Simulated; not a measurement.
# La2Si4Co4, PBE +U: a self-consistent calculation at fixed positions

Program: an electronic-structure code (development build), plane waves with its own PAW datasets. The cell is a slab in vacuum. It was generated, and needn't be a real material.

## Input

Lengths are in Å, energies in eV and positions fractional. Keys for the starting density, mixing and convergence are left out.

```yaml
crystal:
  lattice:
    - [3.944071, 0.0, 0.0]
    - [2.010229, -5.550604, 0.0]
    - [0.0, 0.0, 20.284979]
  atoms:
    - { symbol: La, position: [0.90117, 0.137153, 0.093533] }
    - { symbol: La, position: [0.773972, 0.423797, 0.271549] }
    - { symbol: Si, position: [0.295348, 0.466214, 0.167226] }
    - { symbol: Si, position: [0.130437, 0.722189, 0.355205] }
    - { symbol: Si, position: [0.643473, 0.77108, 0.028148] }
    - { symbol: Si, position: [0.463749, 0.024984, 0.214063] }
    - { symbol: Co, position: [0.601596, 0.695149, 0.132605], spin: 3.0 }
    - { symbol: Co, position: [0.477118, 0.950981, 0.328136], spin: 3.0 }
    - { symbol: Co, position: [0.178691, 0.550798, 0.051709], spin: 3.0 }
    - { symbol: Co, position: [0.04767, 0.833279, 0.233617], spin: 3.0 }
kpoints:
  mp_grid: { grid: [5, 3, 1], shift: [0.5, 0.0, 0.0] }
magnetization:
  spin_polarized: true
scf:
  occupations: { method: methfessel_paxton, width: 0.0389 }
hamiltonian:
  pseudopotentials: { kind: paw }
  xc: pbe
  hubbard:
    projectors: all-electron-ortho-atomic
    sites: [{ species: Co, l: d, u_eff: 1.84 }]
basis:
  ecutwfc: 420
```

## Result

- Free energy: -35543.0285 eV per cell, -3554.3028 eV per atom (its zero depends on the PAW datasets)
- Energy extrapolated to zero smearing: -35543.0282 eV per cell
- Valence electrons: 106
- k-points at the start of the run: 8
- Spin: collinear
- Total spin moment of the cell: about 4.7 μB

Electrons near each atom are the smooth valence density's integral over a sphere (radii in Å: La 1.40, Si 1.40, Co 1.39). The spheres may overlap, only waves up to 11 Å⁻¹ are summed, and the values aren't ionic charges. The spin moments are the program's own, from other spheres that don't overlap.

| Atom | Electrons | Spin moment, μB |
|---|---|---|
| La 1 | 8.25 | 0.01 |
| La 2 | 8.31 | -0.01 |
| Si 3 | 3.70 | -0.01 |
| Si 4 | 3.19 | -0.09 |
| Si 5 | 3.55 | -0.02 |
| Si 6 | 3.66 | -0.03 |
| Co 7 | 16.96 | 0.98 |
| Co 8 | 16.49 | 1.49 |
| Co 9 | 16.66 | 1.28 |
| Co 10 | 16.85 | 0.97 |

Long-wave Fourier components of the smooth valence density, as its integral over the cell times exp(-iG·r), in electrons:

| h k l | d, Å | Re | Im |
|---|---|---|---|
| 0 0 1 | 20.285 | 32.8 | -77.0 |
| 0 0 2 | 10.143 | -22.1 | -25.0 |
| 0 0 3 | 6.762 | 9.20 | -6.80 |
| 0 1 0 | 5.551 | 0.55 | 32.5 |
| 0 1 1 | 5.354 | 6.21 | 1.79 |
| 0 1 -1 | 5.354 | -42.9 | 17.8 |
| 0 0 4 | 5.071 | -1.56 | -27.2 |
| 0 1 2 | 4.869 | -9.27 | 9.07 |
| 0 1 -2 | 4.869 | -28.2 | -27.9 |
| 0 1 3 | 4.290 | 5.06 | 11.6 |
| 0 1 -3 | 4.290 | 5.69 | -18.4 |
| 0 0 5 | 4.057 | -15.7 | -8.23 |
| 0 1 4 | 3.744 | -2.65 | 0.59 |
| 0 1 -4 | 3.744 | -1.08 | -3.84 |

A later search on this cell and these settings reached a state 3.7 meV per atom lower, so the state above isn't the ground state.
